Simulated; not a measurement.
# B4Ru2Ir, a composed functional: a self-consistent calculation at fixed positions

Program: an electronic-structure code (development build), plane waves with its own PAW datasets. The cell is a crystal's, with a point defect. It was generated, and needn't be a real material.

## Input

Lengths are in Å, energies in eV and positions fractional. Keys for the starting density, mixing and convergence are left out.

```yaml
crystal:
  lattice:
    - [4.919492, -0.030465, 0.058448]
    - [-0.01879, 3.090334, -0.009317]
    - [0.050899, -0.013154, 4.363405]
  atoms:
    - { symbol: B, position: [0.060559, 0.241686, 0.637976] }
    - { symbol: B, position: [0.442497, 0.249555, 0.639561] }
    - { symbol: B, position: [0.561846, 0.747841, 0.362819] }
    - { symbol: B, position: [0.943043, 0.743965, 0.359844] }
    - { symbol: Ru, position: [0.247556, 0.249358, 0.156508] }
    - { symbol: Ru, position: [0.755646, 0.747408, 0.85723] }
    - { symbol: Ir, position: [0.240612, 0.755378, 0.59227] }
kpoints:
  mp_grid: { grid: [4, 6, 4], shift: [0.5, 0.0, 0.5] }
magnetization:
  spin_polarized: false
scf:
  occupations: { method: fermi_dirac }
  lower_state_search: "off"
hamiltonian:
  pseudopotentials: { kind: paw }
  xc: { exchange: r2scan, correlation: pbe }
basis:
  ecutwfc: 500
```

## Result

- Free energy: -24345.1137 eV per cell, -3477.8734 eV per atom (its zero depends on the PAW datasets)
- Energy extrapolated to zero smearing: -24345.0781 eV per cell
- Valence electrons: 61
- k-points at the start of the run: 48
- Spin: not polarised

Electrons near each atom are the smooth valence density's integral over a sphere (radii in Å: B 1.15, Ru 1.40, Ir 1.40). The spheres may overlap, only waves up to 11 Å⁻¹ are summed, and the values aren't ionic charges.

| Atom | Electrons |
|---|---|
| B 1 | 4.41 |
| B 2 | 4.03 |
| B 3 | 3.45 |
| B 4 | 3.62 |
| Ru 5 | 15.67 |
| Ru 6 | 15.33 |
| Ir 7 | 18.59 |

Long-wave Fourier components of the smooth valence density, as its integral over the cell times exp(-iG·r), in electrons:

| h k l | d, Å | Re | Im |
|---|---|---|---|
| 1 0 0 | 4.918 | 1.51 | -13.7 |
| 0 0 1 | 4.362 | -1.50 | 6.45 |
| 1 0 1 | 3.302 | -9.47 | 10.3 |
| 1 0 -1 | 3.226 | 8.89 | 9.23 |
| 0 1 0 | 3.090 | 0.24 | 10.2 |
| 1 -1 0 | 2.631 | 9.90 | -1.22 |
| 1 1 0 | 2.602 | -9.68 | 0.18 |
| 0 1 -1 | 2.529 | 14.2 | -6.53 |
| 0 1 1 | 2.515 | -14.7 | -6.25 |
| 2 0 0 | 2.459 | -20.7 | -0.72 |
| 1 -1 1 | 2.271 | 14.1 | -3.75 |
| 1 1 1 | 2.242 | -13.5 | 4.05 |
| 1 -1 -1 | 2.236 | 12.4 | 4.43 |
| 1 1 -1 | 2.228 | -12.8 | -4.21 |

This state isn't known to be the ground state.
